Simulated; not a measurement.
# Mg2Pb2Li4, r2SCAN: a self-consistent calculation at fixed positions

Program: an electronic-structure code (development build), plane waves with its own PAW datasets. The cell is strained, with displaced atoms. It was generated, and needn't be a real material.

## Input

Lengths are in Å, energies in eV and positions fractional. Keys for the starting density, mixing and convergence are left out.

```yaml
crystal:
  lattice:
    - [-3.509285, 0.035935, 3.628037]
    - [3.154909, -0.181172, 3.273661]
    - [-0.217107, 6.661815, -0.145237]
  atoms:
    - { symbol: Mg, position: [0.023939, 0.977944, 0.057229] }
    - { symbol: Mg, position: [0.50468, 0.459005, 0.536686] }
    - { symbol: Pb, position: [0.98472, 0.941873, 0.530842] }
    - { symbol: Pb, position: [0.512798, 0.503214, 0.010468] }
    - { symbol: Li, position: [0.013773, 0.501346, 0.231249] }
    - { symbol: Li, position: [0.474907, 0.928906, 0.762197] }
    - { symbol: Li, position: [0.936469, 0.468374, 0.781855] }
    - { symbol: Li, position: [0.489502, 0.042131, 0.2562] }
kpoints:
  mp_grid: { grid: [4, 4, 3], shift: [0.0, 0.0, 0.5] }
magnetization:
  spin_polarized: false
scf:
  occupations: { method: fermi_dirac }
  lower_state_search: "off"
hamiltonian:
  pseudopotentials: { kind: paw }
  xc: r2scan
basis:
  ecutwfc: 500
```

## Result

- Free energy: -28516.3253 eV per cell, -3564.5407 eV per atom (its zero depends on the PAW datasets)
- Energy extrapolated to zero smearing: -28516.2943 eV per cell
- Valence electrons: 60
- k-points at the start of the run: 26
- Spin: not polarised

Electrons near each atom are the smooth valence density's integral over a sphere (radii in Å: Mg 1.40, Pb 1.40, Li 1.40). The spheres may overlap, only waves up to 11 Å⁻¹ are summed, and the values aren't ionic charges.

| Atom | Electrons |
|---|---|
| Mg 1 | 8.85 |
| Mg 2 | 8.82 |
| Pb 3 | 12.15 |
| Pb 4 | 12.21 |
| Li 5 | 2.81 |
| Li 6 | 2.80 |
| Li 7 | 2.82 |
| Li 8 | 2.76 |

Long-wave Fourier components of the smooth valence density, as the integral over the cell of the density times exp(-iG·r), in electrons:

| h k l | d, Å | Re | Im |
|---|---|---|---|
| 0 0 1 | 6.646 | 0.80 | 0.38 |
| 1 0 0 | 5.044 | -0.27 | 1.12 |
| 0 1 0 | 4.533 | -0.76 | 2.94 |
| 1 0 1 | 4.051 | -5.06 | -3.63 |
| 1 0 -1 | 3.986 | -2.04 | 0.91 |
| 0 1 -1 | 3.890 | -3.31 | 2.05 |
| 0 1 1 | 3.615 | -4.29 | -2.30 |
| 1 1 0 | 3.434 | 23.7 | 2.86 |
| 0 0 2 | 3.323 | 20.4 | -11.6 |
| 1 -1 0 | 3.313 | 22.8 | -7.22 |
| 1 1 -1 | 3.112 | -1.35 | -6.68 |
| 1 -1 1 | 3.050 | -1.05 | 1.71 |
| 1 1 1 | 2.993 | 1.77 | -5.40 |
| 1 -1 -1 | 2.887 | 0.01 | 1.41 |

This state isn't known to be the ground state.
